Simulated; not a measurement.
# Sr2B4Rh4, r2SCAN: a self-consistent calculation at fixed positions

Program: an electronic-structure code (development build), plane waves with its own PAW datasets. The cell is a known structure type with other elements put in, at an estimated volume. It was generated, and needn't be a real material.

## Input

Lengths are in Å, energies in eV and positions fractional. Keys for the starting density, mixing and convergence are left out.

```yaml
crystal:
  lattice:
    - [0.0, 4.652413, 2.98172]
    - [0.0, -4.652413, 2.98172]
    - [5.304958, 0.0, -2.98172]
  atoms:
    - { symbol: Sr, position: [0.0, 0.0, 0.0] }
    - { symbol: Sr, position: [0.75, 0.25, 0.5] }
    - { symbol: B, position: [0.323, 0.677, 0.0] }
    - { symbol: B, position: [0.677, 0.323, 0.0] }
    - { symbol: B, position: [0.427, 0.573, 0.5] }
    - { symbol: B, position: [0.073, 0.927, 0.5] }
    - { symbol: Rh, position: [0.3698, 0.3698, 0.7396] }
    - { symbol: Rh, position: [0.6302, 0.6302, 0.2604] }
    - { symbol: Rh, position: [0.3802, 0.8802, 0.7604] }
    - { symbol: Rh, position: [0.1198, 0.6198, 0.2396] }
kpoints:
  mp_grid: { grid: [4, 4, 4], shift: [0.5, 0.5, 0.5] }
magnetization:
  spin_polarized: false
scf:
  occupations: { method: fermi_dirac, width: 0.0477 }
  lower_state_search: "off"
hamiltonian:
  pseudopotentials: { kind: paw }
  xc: r2scan
basis:
  ecutwfc: 500
```

## Result

- Free energy: -33403.9365 eV per cell, -3340.3936 eV per atom (its zero depends on the PAW datasets)
- Energy extrapolated to zero smearing: -33403.9296 eV per cell
- Valence electrons: 100
- k-points at the start of the run: 15
- Spin: not polarised

Electrons near each atom are the smooth valence density's integral over a sphere (radii in Å: Sr 1.40, B 1.15, Rh 1.40). The spheres may overlap, only waves up to 11 Å⁻¹ are summed, and the values aren't ionic charges.

| Atom | Electrons |
|---|---|
| Sr 1 | 8.13 |
| Sr 2 | 8.13 |
| B 3 | 3.03 |
| B 4 | 3.03 |
| B 5 | 3.03 |
| B 6 | 3.03 |
| Rh 7 | 16.77 |
| Rh 8 | 16.77 |
| Rh 9 | 16.77 |
| Rh 10 | 16.77 |

Long-wave Fourier components of the smooth valence density, as its integral over the cell times exp(-iG·r), in electrons:

| h k l | d, Å | Re | Im |
|---|---|---|---|
| 0 1 0 | 4.538 | -13.9 | 13.9 |
| 0 1 -1 | 4.538 | -13.9 | -13.9 |
| 1 0 0 | 4.538 | -13.9 | -13.9 |
| 1 0 -1 | 4.538 | -13.9 | 13.9 |
| 1 -1 1 | 3.498 | 3.51 | 0.00 |
| 1 -1 -1 | 3.498 | 3.51 | 0.00 |
| 0 1 1 | 2.891 | 19.4 | 19.4 |
| 0 1 -2 | 2.891 | 19.4 | -19.4 |
| 1 0 1 | 2.891 | 19.4 | -19.4 |
| 1 0 -2 | 2.891 | 19.4 | 19.4 |
| 1 -2 0 | 2.664 | -7.02 | 7.02 |
| 1 -2 1 | 2.664 | -7.02 | -7.02 |
| 2 -1 0 | 2.664 | -7.02 | 7.02 |
| 2 -1 -1 | 2.664 | -7.02 | -7.02 |

This state isn't known to be the ground state.
